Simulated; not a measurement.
# ReN2H6S2, r2SCAN: a self-consistent calculation at fixed positions

Program: an electronic-structure code (development build), plane waves with its own PAW datasets. The system is an isolated atom, molecule or cluster in a periodic box.

## Input

Lengths are in Å, energies in eV and positions fractional. Keys for the starting density, mixing and convergence are left out.

```yaml
crystal:
  lattice:
    - [14.925448, 0.0, 0.0]
    - [0.0, 15.714349, 0.0]
    - [0.0, 0.0, 14.244101]
  atoms:
    - { symbol: Re, position: [0.53336266, 0.518581295, 0.521704679], spin: 2 }
    - { symbol: "N", position: [0.519728122, 0.387542613, 0.567782342] }
    - { symbol: H, position: [0.563175272, 0.382449819, 0.617962422] }
    - { symbol: H, position: [0.449592305, 0.38568499, 0.61245885] }
    - { symbol: H, position: [0.520700362, 0.346293829, 0.516697557] }
    - { symbol: "N", position: [0.414909945, 0.594866353, 0.5472342] }
    - { symbol: H, position: [0.413603406, 0.592759827, 0.614589728] }
    - { symbol: H, position: [0.419626182, 0.653706171, 0.522334838] }
    - { symbol: H, position: [0.364597566, 0.567279746, 0.517064573] }
    - { symbol: S, position: [0.558017056, 0.507717412, 0.382037578] }
    - { symbol: S, position: [0.635402434, 0.577006858, 0.580830347] }
kpoints:
  mp_grid: { grid: [1, 1, 1], shift: [0.0, 0.0, 0.0] }
magnetization:
  spin_polarized: true
scf:
  occupations: { method: fermi_dirac }
hamiltonian:
  pseudopotentials: { kind: paw }
  xc: r2scan
total_charge: -1
basis:
  ecutwfc: 500
```

## Result

- Free energy: -13557.2658 eV per cell, -1232.4787 eV per atom (its zero depends on the PAW datasets)
- Energy extrapolated to zero smearing: -13557.2368 eV per cell
- Valence electrons: 44
- k-points at the start of the run: 1
- Spin: collinear
- Total spin moment of the cell: about 0.1 μB

Electrons near each atom are the smooth valence density's integral over a sphere (radii in Å: Re 1.40, N 1.02, H 0.66, S 1.32). The spheres may overlap, only waves up to 11 Å⁻¹ are summed, and the values aren't ionic charges. The spin moments are the program's own, from other spheres that don't overlap.

| Atom | Electrons | Spin moment, μB |
|---|---|---|
| Re 1 | 14.43 | 0.29 |
| N 2 | 5.44 | -0.02 |
| H 3 | 1.05 | 0.00 |
| H 4 | 0.66 | -0.02 |
| H 5 | 1.03 | 0.00 |
| N 6 | 5.66 | -0.01 |
| H 7 | 1.07 | 0.00 |
| H 8 | 1.01 | 0.00 |
| H 9 | 1.05 | 0.00 |
| S 10 | 5.63 | 0.10 |
| S 11 | 5.77 | 0.07 |

Long-wave Fourier components of the smooth valence density, as its integral over the cell times exp(-iG·r), in electrons:

| h k l | d, Å | Re | Im |
|---|---|---|---|
| 0 1 0 | 15.714 | -38.3 | 3.92 |
| 1 0 0 | 14.925 | -38.2 | 6.26 |
| 0 0 1 | 14.244 | -38.4 | 6.68 |
| 1 1 0 | 10.822 | 33.6 | -8.41 |
| 1 -1 0 | 10.822 | 33.3 | -3.87 |
| 0 1 1 | 10.554 | 33.1 | -8.60 |
| 0 1 -1 | 10.554 | 33.9 | 1.14 |
| 1 0 1 | 10.305 | 33.5 | -10.4 |
| 1 0 -1 | 10.305 | 33.7 | 0.10 |
| 1 1 1 | 8.617 | -30.0 | 10.9 |
| 1 1 -1 | 8.617 | -29.7 | 3.71 |
| 1 -1 1 | 8.617 | -28.9 | 6.71 |
| 1 -1 -1 | 8.617 | -29.3 | -1.14 |
| 0 2 0 | 7.857 | 24.9 | -7.58 |

This state isn't known to be the ground state.
